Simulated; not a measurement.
# P2Te6, a composed functional: a self-consistent calculation at fixed positions

Program: an electronic-structure code (development build), plane waves with its own PAW datasets. The cell is a known structure type with other elements put in, then strained and with its atoms displaced. It was generated, and needn't be a real material.

## Input

Lengths are in Å, energies in eV and positions fractional. Keys for the starting density, mixing and convergence are left out.

```yaml
crystal:
  lattice:
    - [7.272507, -0.031936, -0.015185]
    - [-3.663911, 6.309034, 0.046966]
    - [-3.658635, 2.153058, 6.300294]
  atoms:
    - { symbol: P, position: [0.989067, 0.995223, 0.001533] }
    - { symbol: P, position: [0.491524, 0.493843, 0.502123] }
    - { symbol: Te, position: [0.660866, 0.752309, 0.747223] }
    - { symbol: Te, position: [0.237552, 0.151428, 0.738909] }
    - { symbol: Te, position: [0.844646, 0.337874, 0.757708] }
    - { symbol: Te, position: [0.332962, 0.25121, 0.243377] }
    - { symbol: Te, position: [0.770925, 0.871663, 0.253639] }
    - { symbol: Te, position: [0.155713, 0.663721, 0.245471] }
kpoints:
  mp_grid: { grid: [3, 3, 3], shift: [0.5, 0.5, 0.0] }
magnetization:
  spin_polarized: false
scf:
  occupations: { method: gaussian, width: 0.2596 }
  lower_state_search: "off"
hamiltonian:
  pseudopotentials: { kind: paw }
  xc: { exchange: rpbe, correlation: none }
basis:
  ecutwfc: 420
```

## Result

- Free energy: -42955.2128 eV per cell, -5369.4016 eV per atom (its zero depends on the PAW datasets)
- Energy extrapolated to zero smearing: -42955.0251 eV per cell
- Valence electrons: 106
- k-points at the start of the run: 14
- Spin: not polarised

Electrons near each atom are the smooth valence density's integral over a sphere (radii in Å: P 1.39, Te 1.40). The spheres may overlap, only waves up to 11 Å⁻¹ are summed, and the values aren't ionic charges.

| Atom | Electrons |
|---|---|
| P 1 | 4.50 |
| P 2 | 4.37 |
| Te 3 | 13.96 |
| Te 4 | 13.96 |
| Te 5 | 13.96 |
| Te 6 | 13.94 |
| Te 7 | 13.95 |
| Te 8 | 13.96 |

Long-wave Fourier components of the smooth valence density, as its integral over the cell times exp(-iG·r), in electrons:

| h k l | d, Å | Re | Im |
|---|---|---|---|
| 0 0 1 | 6.279 | 0.13 | -0.01 |
| 1 -1 -1 | 6.010 | -1.52 | -0.27 |
| 1 0 0 | 5.956 | 4.07 | -0.32 |
| 0 1 0 | 5.946 | 3.24 | -1.22 |
| 0 1 1 | 5.263 | 21.8 | -1.59 |
| 1 -1 0 | 5.225 | 24.7 | 1.76 |
| 1 0 -1 | 5.215 | 25.1 | 1.78 |
| 1 -1 -2 | 3.794 | -8.86 | 1.33 |
| 1 0 1 | 3.771 | -10.1 | -0.57 |
| 0 1 -1 | 3.748 | -9.90 | 0.92 |
| 1 -2 -1 | 3.648 | -26.9 | -0.05 |
| 2 -1 -1 | 3.636 | -21.8 | 0.53 |
| 1 1 0 | 3.620 | -19.8 | 1.74 |
| 0 1 2 | 3.250 | -2.99 | 0.01 |

This state isn't known to be the ground state.
